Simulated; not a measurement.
# WN, a composed functional: a self-consistent calculation at fixed positions

Program: an electronic-structure code (development build), plane waves with its own PAW datasets. The cell is a known structure type with other elements put in, at an estimated volume. It was generated, and needn't be a real material.

## Input

Lengths are in Å, energies in eV and positions fractional. Keys for the starting density, mixing and convergence are left out.

```yaml
crystal:
  lattice:
    - [0.0, 2.174611, 2.174611]
    - [2.174611, 0.0, 2.174611]
    - [2.174611, 2.174611, 0.0]
  atoms:
    - { symbol: W, position: [0.0, 0.0, 0.0], spin: 1.0 }
    - { symbol: "N", position: [0.5, 0.5, 0.5] }
kpoints:
  mp_grid: { grid: [4, 4, 4], shift: [0, 0, 0] }
magnetization:
  spin_polarized: true
scf:
  occupations: { method: fermi_dirac }
hamiltonian:
  pseudopotentials: { kind: paw }
  xc:
    exchange: hjs_pbesol
    correlation: pbesol
    exx: { coeff: 0.333, omega: 0.195 }
basis:
  ecutwfc: 420
```

## Result

The hybrid ran on the mesh above. Its free energy and density were then corrected to a 7×7×7 mesh, by adding the change that a PBEsol run showed between the two meshes.

- Free energy: -10681.7398 eV per cell, -5340.8699 eV per atom (its zero depends on the PAW datasets)
- Valence electrons: 19
- k-points at the start of the run: 8
- Spin: collinear
- Total spin moment of the cell: about 0.2 μB

Electrons near each atom are the smooth valence density's integral over a sphere (radii in Å: W 1.40, N 1.02). The spheres may overlap, only waves up to 11 Å⁻¹ are summed, and the values aren't ionic charges. The spin moments are the program's own, from other spheres that don't overlap.

| Atom | Electrons | Spin moment, μB |
|---|---|---|
| W 1 | 12.76 | 0.07 |
| N 2 | 5.17 | 0.05 |

Long-wave Fourier components of the smooth valence density, as its integral over the cell times exp(-iG·r), in electrons:

| h k l | d, Å | Re | Im |
|---|---|---|---|
| 0 1 0 | 2.511 | 2.92 | 0.00 |
| 1 0 0 | 2.511 | 2.92 | 0.00 |
| 1 1 1 | 2.511 | 2.92 | 0.00 |
| 0 0 1 | 2.511 | 2.92 | 0.00 |
| 0 1 1 | 2.175 | 6.90 | 0.00 |
| 1 0 1 | 2.175 | 6.90 | 0.00 |
| 1 1 0 | 2.175 | 6.90 | 0.00 |
| 0 1 -1 | 1.538 | 3.09 | 0.00 |
| 1 0 -1 | 1.538 | 3.09 | 0.00 |
| 1 1 2 | 1.538 | 3.09 | 0.00 |
| 1 2 1 | 1.538 | 3.09 | 0.00 |
| 1 -1 0 | 1.538 | 3.09 | 0.00 |
| 2 1 1 | 1.538 | 3.09 | 0.00 |
| 0 2 1 | 1.311 | 0.38 | 0.00 |

This state isn't known to be the ground state.
